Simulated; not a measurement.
# O2Pa2Br6, BLYP +U: a self-consistent calculation at fixed positions

Program: an electronic-structure code (development build), plane waves with its own PAW datasets. The cell matches entry 2106490 of the Crystallography Open Database, at 0.997 times its volume per atom.

## Input

Lengths are in Å, energies in eV and positions fractional. Keys for the starting density, mixing and convergence are left out.

```yaml
crystal:
  lattice:
    - [0.0, 3.866592, 0.0]
    - [8.445872, -1.933296, 0.0]
    - [3.743033, 0.0, -8.539026]
  atoms:
    - { symbol: O, position: [0.731, 0.462, 0.579] }
    - { symbol: O, position: [0.269, 0.538, 0.421] }
    - { symbol: Pa, position: [0.196, 0.392, 0.6849] }
    - { symbol: Pa, position: [0.804, 0.608, 0.3151] }
    - { symbol: Br, position: [0.33, 0.66, 0.7505] }
    - { symbol: Br, position: [0.67, 0.34, 0.2495] }
    - { symbol: Br, position: [0.6169, 0.2338, 0.9341] }
    - { symbol: Br, position: [0.3831, 0.7662, 0.0659] }
    - { symbol: Br, position: [0.0479, 0.0958, 0.6497] }
    - { symbol: Br, position: [0.9521, 0.9042, 0.3503] }
kpoints:
  mp_grid: { grid: [5, 3, 2], shift: [0.5, 0.5, 0.0] }
magnetization:
  spin_polarized: false
scf:
  occupations: { method: fermi_dirac }
  lower_state_search: "off"
hamiltonian:
  pseudopotentials: { kind: paw }
  xc: blyp
  hubbard:
    projectors: all-electron-ortho-atomic
    sites: [{ species: Pa, l: f, u_eff: 6.12 }]
basis:
  ecutwfc: 420
```

## Result

- Free energy: -45275.6936 eV per cell, -4527.5694 eV per atom (its zero depends on the PAW datasets)
- Energy extrapolated to zero smearing: -45275.6936 eV per cell
- Valence electrons: 80
- k-points at the start of the run: 16
- Spin: not polarised

Electrons near each atom are the smooth valence density's integral over a sphere (radii in Å: O 0.95, Pa 1.40, Br 1.40). The spheres may overlap, only waves up to 11 Å⁻¹ are summed, and the values aren't ionic charges.

| Atom | Electrons |
|---|---|
| O 1 | 5.90 |
| O 2 | 5.90 |
| Pa 3 | 9.75 |
| Pa 4 | 9.75 |
| Br 5 | 6.18 |
| Br 6 | 6.18 |
| Br 7 | 6.15 |
| Br 8 | 6.15 |
| Br 9 | 6.13 |
| Br 10 | 6.13 |

Eigenvalues of the Hubbard occupation matrices (for one spin):

- Pa 3 5f: 0.02 0.03 0.06 0.07 0.10 0.11 0.17
- Pa 4 5f: 0.02 0.03 0.06 0.07 0.10 0.11 0.17

Long-wave Fourier components of the smooth valence density, as its integral over the cell times exp(-iG·r), in electrons:

| h k l | d, Å | Re | Im |
|---|---|---|---|
| 0 0 1 | 8.539 | -14.9 | 0.00 |
| 0 1 0 | 7.735 | -23.0 | 0.00 |
| 0 1 1 | 7.398 | 25.0 | 0.00 |
| 0 1 -1 | 4.846 | -0.50 | 0.00 |
| 0 1 2 | 4.600 | -1.43 | 0.00 |
| 0 0 2 | 4.269 | -10.0 | 0.00 |
| 0 2 1 | 4.216 | -18.6 | 0.00 |
| 0 2 0 | 3.868 | 3.30 | 0.00 |
| 1 0 0 | 3.751 | 0.86 | 0.00 |
| 1 -1 0 | 3.751 | 0.86 | 0.00 |
| 0 2 2 | 3.699 | 7.15 | 0.00 |
| 1 0 1 | 3.565 | 2.07 | 0.00 |
| 1 -1 -1 | 3.565 | 2.07 | 0.00 |
| 1 0 -1 | 3.318 | -19.3 | 0.00 |

This state isn't known to be the ground state.
